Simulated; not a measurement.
# Co2N4C2Ru, r2SCAN: a self-consistent calculation at fixed positions

Program: an electronic-structure code (development build), plane waves with its own PAW datasets. The cell is a crystal's, with a point defect. It was generated, and needn't be a real material.

## Input

Lengths are in Å, energies in eV and positions fractional. Keys for the starting density, mixing and convergence are left out.

```yaml
crystal:
  lattice:
    - [1.7179, 2.981635, 0.010132]
    - [-1.660335, 2.9484, -0.005649]
    - [0.046121, 0.007566, 10.190178]
  atoms:
    - { symbol: Co, position: [0.024302, 0.015416, 0.501343] }
    - { symbol: Co, position: [0.997197, 0.007344, 0.990291] }
    - { symbol: "N", position: [0.646603, 0.705583, 0.381413] }
    - { symbol: "N", position: [0.271758, 0.318673, 0.894978] }
    - { symbol: "N", position: [0.651503, 0.623364, 0.107356] }
    - { symbol: "N", position: [0.326976, 0.319993, 0.628448] }
    - { symbol: C, position: [0.616355, 0.745766, 0.250956] }
    - { symbol: C, position: [0.359651, 0.335023, 0.740974] }
    - { symbol: Ru, position: [0.609127, 0.722604, 0.767021] }
kpoints:
  mp_grid: { grid: [6, 6, 2], shift: [0.5, 0.5, 0.0] }
magnetization:
  spin_polarized: false
scf:
  occupations: { method: fermi_dirac, width: 0.0102 }
  lower_state_search: "off"
hamiltonian:
  pseudopotentials: { kind: paw }
  xc: r2scan
total_charge: 1
basis:
  ecutwfc: 500
```

## Result

- Free energy: -18193.0377 eV per cell, -2021.4486 eV per atom (its zero depends on the PAW datasets)
- Energy extrapolated to zero smearing: -18193.0361 eV per cell
- Valence electrons: 77
- k-points at the start of the run: 36
- Spin: not polarised

Electrons near each atom are the smooth valence density's integral over a sphere (radii in Å: Co 1.39, N 1.02, C 1.06, Ru 1.40). The spheres may overlap, only waves up to 11 Å⁻¹ are summed, and the values aren't ionic charges.

| Atom | Electrons |
|---|---|
| Co 1 | 15.90 |
| Co 2 | 16.25 |
| N 3 | 4.95 |
| N 4 | 4.81 |
| N 5 | 4.69 |
| N 6 | 5.45 |
| C 7 | 4.04 |
| C 8 | 5.48 |
| Ru 9 | 15.70 |

Long-wave Fourier components of the smooth valence density, as its integral over the cell times exp(-iG·r), in electrons:

| h k l | d, Å | Re | Im |
|---|---|---|---|
| 0 0 1 | 10.190 | 2.06 | 16.3 |
| 0 0 2 | 5.095 | 12.9 | 3.98 |
| 0 0 3 | 3.397 | -1.13 | -7.91 |
| 1 1 0 | 2.965 | 10.4 | -12.6 |
| 1 0 0 | 2.960 | 8.38 | 3.01 |
| 0 1 0 | 2.910 | 15.8 | 7.11 |
| 1 0 1 | 2.849 | 4.56 | -2.68 |
| 1 1 1 | 2.848 | -1.83 | -3.85 |
| 1 1 -1 | 2.845 | 2.17 | 5.22 |
| 1 0 -1 | 2.836 | -4.29 | 7.45 |
| 0 1 -1 | 2.804 | -3.26 | 2.33 |
| 0 1 1 | 2.793 | 0.67 | -0.58 |
| 1 0 2 | 2.569 | 29.7 | -5.46 |
| 1 1 2 | 2.564 | 29.5 | 1.37 |

This state isn't known to be the ground state.
